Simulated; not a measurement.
# Br4Rb2I2Pd, a composed functional: a self-consistent calculation at fixed positions

Program: an electronic-structure code (development build), plane waves with its own PAW datasets. The cell matches entry 1535202 of the Crystallography Open Database, at 0.990 times its volume per atom.

## Input

Lengths are in Å, energies in eV and positions fractional. Keys for the starting density, mixing and convergence are left out.

```yaml
crystal:
  lattice:
    - [-4.190896, 4.190896, 4.496372]
    - [4.190896, -4.190896, 4.496372]
    - [4.190896, 4.190896, -4.496372]
  atoms:
    - { symbol: Br, position: [0.2043, 0.2043, 0.4086] }
    - { symbol: Br, position: [0.2043, 0.7957, 0.0] }
    - { symbol: Br, position: [0.7957, 0.7957, 0.5914] }
    - { symbol: Br, position: [0.7957, 0.2043, 0.0] }
    - { symbol: Rb, position: [0.25, 0.75, 0.5] }
    - { symbol: Rb, position: [0.75, 0.25, 0.5] }
    - { symbol: I, position: [0.3473, 0.3473, 0.0] }
    - { symbol: I, position: [0.6527, 0.6527, 0.0] }
    - { symbol: Pd, position: [0.0, 0.0, 0.0] }
kpoints:
  mp_grid: { grid: [3, 3, 3], shift: [0.0, 0.0, 0.0] }
magnetization:
  spin_polarized: false
scf:
  occupations: { method: fermi_dirac, width: 0.0186 }
  lower_state_search: "off"
hamiltonian:
  pseudopotentials: { kind: paw }
  xc:
    exchange: { pbe: { weight: 1.0, kappa: 0.744, mu: 0.188 } }
    correlation: { pbe: { weight: 1.0, beta: 0.0487 } }
basis:
  ecutwfc: 420
```

## Result

- Free energy: -39539.2717 eV per cell, -4393.2524 eV per atom (its zero depends on the PAW datasets)
- Energy extrapolated to zero smearing: -39539.2717 eV per cell
- Valence electrons: 98
- k-points at the start of the run: 6
- Spin: not polarised

Electrons near each atom are the smooth valence density's integral over a sphere (radii in Å: Br 1.40, Rb 1.40, I 1.40, Pd 1.40). The spheres may overlap, only waves up to 11 Å⁻¹ are summed, and the values aren't ionic charges.

| Atom | Electrons |
|---|---|
| Br 1 | 6.10 |
| Br 2 | 6.10 |
| Br 3 | 6.10 |
| Br 4 | 6.10 |
| Rb 5 | 7.43 |
| Rb 6 | 7.43 |
| I 7 | 15.04 |
| I 8 | 15.04 |
| Pd 9 | 17.40 |

Long-wave Fourier components of the smooth valence density, as its integral over the cell times exp(-iG·r), in electrons:

| h k l | d, Å | Re | Im |
|---|---|---|---|
| 0 1 0 | 6.131 | 5.56 | 0.00 |
| 0 1 -1 | 6.131 | 5.56 | 0.00 |
| 1 0 0 | 6.131 | 5.56 | 0.00 |
| 1 0 -1 | 6.131 | 5.56 | 0.00 |
| 0 0 1 | 5.927 | 32.8 | 0.00 |
| 1 -1 0 | 5.927 | 32.8 | 0.00 |
| 1 1 -1 | 4.496 | 12.3 | 0.00 |
| 1 -1 1 | 4.191 | 35.7 | 0.00 |
| 1 -1 -1 | 4.191 | 35.7 | 0.00 |
| 0 2 -1 | 3.582 | 16.4 | 0.00 |
| 1 1 0 | 3.582 | 16.4 | 0.00 |
| 1 1 -2 | 3.582 | 16.4 | 0.00 |
| 2 0 -1 | 3.582 | 16.4 | 0.00 |
| 0 1 1 | 3.460 | -3.63 | 0.00 |

This state isn't known to be the ground state.
